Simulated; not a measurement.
# Pb2Sb2Se2, a composed functional: a self-consistent calculation at fixed positions

Program: an electronic-structure code (development build), plane waves with its own PAW datasets. The cell is a known structure type with other elements put in, at an estimated volume. It was generated, and needn't be a real material.

## Input

Lengths are in Å, energies in eV and positions fractional. Keys for the starting density, mixing and convergence are left out.

```yaml
crystal:
  lattice:
    - [5.473924, 0.0, 0.0]
    - [0.0, 6.573651, 0.0]
    - [0.0, 0.0, 4.052928]
  atoms:
    - { symbol: Pb, position: [0.2806, 0.0, 0.0] }
    - { symbol: Pb, position: [0.7194, 0.5, 0.5] }
    - { symbol: Sb, position: [0.0412, 0.374, 0.0] }
    - { symbol: Sb, position: [0.9588, 0.874, 0.5] }
    - { symbol: Se, position: [0.454, 0.6337, 0.0] }
    - { symbol: Se, position: [0.546, 0.1337, 0.5] }
kpoints:
  mp_grid: { grid: [4, 3, 5], shift: [0.5, 0.0, 0.0] }
magnetization:
  spin_polarized: false
scf:
  occupations: { method: fermi_dirac }
  lower_state_search: "off"
hamiltonian:
  pseudopotentials: { kind: paw }
  xc:
    exchange: { pbe: { weight: 1.0, kappa: 0.88, mu: 0.2236 } }
    correlation: pbe
basis:
  ecutwfc: 420
```

## Result

- Free energy: -47751.1417 eV per cell, -7958.5236 eV per atom (its zero depends on the PAW datasets)
- Energy extrapolated to zero smearing: -47751.0820 eV per cell
- Valence electrons: 90
- k-points at the start of the run: 12
- Spin: not polarised

Electrons near each atom are the smooth valence density's integral over a sphere (radii in Å: Pb 1.40, Sb 1.40, Se 1.40). The spheres may overlap, only waves up to 11 Å⁻¹ are summed, and the values aren't ionic charges.

| Atom | Electrons |
|---|---|
| Pb 1 | 12.35 |
| Pb 2 | 12.35 |
| Sb 3 | 13.19 |
| Sb 4 | 13.19 |
| Se 5 | 15.17 |
| Se 6 | 15.17 |

Long-wave Fourier components of the smooth valence density, as its integral over the cell times exp(-iG·r), in electrons:

| h k l | d, Å | Re | Im |
|---|---|---|---|
| 1 0 0 | 5.474 | -7.05 | 0.00 |
| 1 1 0 | 4.207 | 1.38 | -10.4 |
| 1 -1 0 | 4.207 | -1.38 | -10.4 |
| 0 1 1 | 3.450 | -12.5 | 3.60 |
| 0 1 -1 | 3.450 | -12.5 | 3.60 |
| 0 2 0 | 3.287 | 13.6 | -3.84 |
| 1 0 1 | 3.257 | 0.00 | -27.3 |
| 1 0 -1 | 3.257 | 0.00 | -27.3 |
| 1 1 1 | 2.919 | -0.82 | -27.1 |
| 1 1 -1 | 2.919 | -0.82 | -27.1 |
| 1 -1 1 | 2.919 | -0.82 | 27.1 |
| 1 -1 -1 | 2.919 | -0.82 | 27.1 |
| 1 2 0 | 2.818 | -0.66 | 36.2 |
| 1 -2 0 | 2.818 | -0.66 | -36.2 |

This state isn't known to be the ground state.
